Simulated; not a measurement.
# Pt2Ge, HSE06 with spin-orbit coupling: a self-consistent calculation at fixed positions

Program: an electronic-structure code (development build), plane waves with its own PAW datasets. The cell is a known structure type with other elements put in, then strained and with its atoms displaced. It was generated, and needn't be a real material.

## Input

Lengths are in Å, energies in eV and positions fractional. Keys for the starting density, mixing and convergence are left out.

```yaml
crystal:
  lattice:
    - [0.042955, 4.042081, 0.015011]
    - [3.868957, 0.042955, 0.041841]
    - [1.924358, 2.031182, -2.904031]
  atoms:
    - { symbol: Pt, position: [0.77511, 0.279876, 0.461048] }
    - { symbol: Pt, position: [0.220891, 0.780741, 0.496119] }
    - { symbol: Ge, position: [0.979226, 0.010192, 0.052059] }
kpoints:
  mp_grid: { grid: [3, 3, 4], shift: [0, 0, 0] }
magnetization:
  noncollinear: true
  spin_orbit: true
scf:
  occupations: { method: methfessel_paxton, width: 0.011 }
hamiltonian:
  pseudopotentials: { kind: paw_fr }
  xc: hse06
basis:
  ecutwfc: 420
```

## Result

The hybrid ran on the mesh above. Its free energy and density were then corrected to a 5×6×6 mesh, by adding the change that a PBE run showed between the two meshes.

- Free energy: -29369.3765 eV per cell, -9789.7922 eV per atom (its zero depends on the PAW datasets)
- Valence electrons: 50
- k-points at the start of the run: 19
- Spin: spinor wavefunctions, with every site's spin moment under 0.01 μB

Electrons near each atom are the smooth valence density's integral over a sphere (radii in Å: Pt 1.40, Ge 1.40). The spheres may overlap, only waves up to 11 Å⁻¹ are summed, and the values aren't ionic charges.

| Atom | Electrons |
|---|---|
| Pt 1 | 17.42 |
| Pt 2 | 17.36 |
| Ge 3 | 14.10 |

Long-wave Fourier components of the smooth valence density, as its integral over the cell times exp(-iG·r), in electrons:

| h k l | d, Å | Re | Im |
|---|---|---|---|
| 1 0 0 | 3.339 | 14.1 | 1.38 |
| 1 0 1 | 3.316 | 8.52 | -2.20 |
| 0 1 0 | 3.261 | 10.1 | -0.66 |
| 0 1 1 | 3.197 | 6.55 | -3.65 |
| 0 0 1 | 2.932 | -11.9 | -5.97 |
| 1 1 1 | 2.825 | -11.4 | -1.57 |
| 1 -1 0 | 2.764 | -10.3 | -2.19 |
| 1 1 0 | 2.056 | 20.4 | -1.83 |
| 1 -1 1 | 2.022 | 19.5 | 3.31 |
| 2 0 1 | 2.021 | 19.8 | 1.53 |
| 1 1 2 | 2.014 | 18.9 | -2.88 |
| 1 -1 -1 | 2.001 | 18.5 | 4.46 |
| 0 2 1 | 1.934 | 17.9 | -6.01 |
| 1 0 -1 | 1.765 | 3.06 | 3.29 |

This state isn't known to be the ground state.
